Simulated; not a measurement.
# As, PBE: a self-consistent calculation at fixed positions

Program: an electronic-structure code (development build), plane waves with its own PAW datasets. The system is an isolated atom, molecule or cluster in a periodic box.

## Input

Lengths are in Å, energies in eV and positions fractional. Keys for the starting density, mixing and convergence are left out.

```yaml
crystal:
  lattice:
    - [9.299454, 0.0, 0.0]
    - [0.0, 9.412188, 0.0]
    - [0.0, 0.0, 7.497602]
  atoms:
    - { symbol: As, position: [0.900642, 0.162314, 0.392394] }
kpoints:
  mp_grid: { grid: [1, 1, 1], shift: [0.0, 0.0, 0.0] }
magnetization:
  spin_polarized: false
scf:
  occupations: { method: fermi_dirac }
  lower_state_search: "off"
hamiltonian:
  pseudopotentials: { kind: paw }
  xc: pbe
basis:
  ecutwfc: 420
```

## Result

- Free energy: -4851.8693 eV per cell, -4851.8693 eV per atom (its zero depends on the PAW datasets)
- Energy extrapolated to zero smearing: -4851.6614 eV per cell
- Valence electrons: 15
- k-points at the start of the run: 1
- Spin: not polarised

Electrons near each atom are the smooth valence density's integral over a sphere (radii in Å: As 1.40). The spheres may overlap, only waves up to 11 Å⁻¹ are summed, and the values aren't ionic charges.

| Atom | Electrons |
|---|---|
| As 1 | 13.43 |

Long-wave Fourier components of the smooth valence density, as its integral over the cell times exp(-iG·r), in electrons:

| h k l | d, Å | Re | Im |
|---|---|---|---|
| 0 1 0 | 9.412 | 7.44 | -12.1 |
| 1 0 0 | 9.300 | 11.5 | 8.30 |
| 0 0 1 | 7.498 | -10.8 | -8.65 |
| 1 1 0 | 6.615 | 12.5 | -5.21 |
| 1 -1 0 | 6.615 | -0.99 | 13.5 |
| 0 1 1 | 5.864 | -12.4 | 4.44 |
| 0 1 -1 | 5.864 | 1.64 | 13.1 |
| 1 0 1 | 5.837 | -3.52 | -12.7 |
| 1 0 -1 | 5.837 | -13.1 | 0.68 |
| 1 1 1 | 4.960 | -12.1 | -3.48 |
| 1 1 -1 | 4.960 | -6.02 | 11.0 |
| 1 -1 1 | 4.960 | 8.57 | -9.21 |
| 1 -1 -1 | 4.960 | -7.13 | -10.4 |
| 0 2 0 | 4.706 | -5.58 | -11.0 |

This state isn't known to be the ground state.
